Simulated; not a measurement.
# Si2Pt2Y, PBE: a self-consistent calculation at fixed positions

Program: an electronic-structure code (development build), plane waves with its own PAW datasets. The cell is a known structure type with other elements put in, then strained and with its atoms displaced. It was generated, and needn't be a real material.

## Input

Lengths are in Å, energies in eV and positions fractional. Keys for the starting density, mixing and convergence are left out.

```yaml
crystal:
  lattice:
    - [-0.037745, 4.115811, -0.033887]
    - [4.204568, -0.037745, 0.015681]
    - [2.064981, 2.07886, -4.90031]
  atoms:
    - { symbol: Si, position: [0.406432, 0.424412, 0.240044] }
    - { symbol: Si, position: [0.599238, 0.599849, 0.760021] }
    - { symbol: Pt, position: [0.702331, 0.203139, 0.501354] }
    - { symbol: Pt, position: [0.221958, 0.703747, 0.488427] }
    - { symbol: "Y", position: [0.981362, 0.981263, 0.000753] }
kpoints:
  mp_grid: { grid: [5, 5, 4], shift: [0.0, 0.0, 0.0] }
magnetization:
  spin_polarized: false
scf:
  occupations: { method: fermi_dirac }
  lower_state_search: "off"
hamiltonian:
  pseudopotentials: { kind: paw }
  xc: pbe
basis:
  ecutwfc: 420
```

## Result

- Free energy: -30170.3231 eV per cell, -6034.0646 eV per atom (its zero depends on the PAW datasets)
- Energy extrapolated to zero smearing: -30170.2822 eV per cell
- Valence electrons: 55
- k-points at the start of the run: 51
- Spin: not polarised

Electrons near each atom are the smooth valence density's integral over a sphere (radii in Å: Si 1.40, Pt 1.40, Y 1.40). The spheres may overlap, only waves up to 11 Å⁻¹ are summed, and the values aren't ionic charges.

| Atom | Electrons |
|---|---|
| Si 1 | 4.39 |
| Si 2 | 3.88 |
| Pt 3 | 17.31 |
| Pt 4 | 17.40 |
| Y 5 | 8.88 |

Long-wave Fourier components of the smooth valence density, as its integral over the cell times exp(-iG·r), in electrons:

| h k l | d, Å | Re | Im |
|---|---|---|---|
| 0 0 1 | 4.891 | -21.1 | -1.00 |
| 0 1 0 | 3.873 | 3.52 | 1.06 |
| 0 1 1 | 3.852 | 5.51 | 1.26 |
| 1 0 1 | 3.815 | 4.87 | 0.94 |
| 1 0 0 | 3.771 | 1.99 | 0.45 |
| 1 -1 0 | 2.968 | -14.2 | 1.32 |
| 1 1 1 | 2.914 | -11.2 | -10.5 |
| 0 1 -1 | 2.586 | 4.06 | 0.27 |
| 1 0 2 | 2.576 | 5.52 | 0.52 |
| 0 1 2 | 2.567 | 3.77 | -0.17 |
| 1 -1 1 | 2.556 | 22.7 | -0.44 |
| 1 0 -1 | 2.535 | 6.53 | 0.88 |
| 1 -1 -1 | 2.518 | 22.0 | -1.56 |
| 1 1 2 | 2.511 | 18.5 | 11.1 |

This state isn't known to be the ground state.
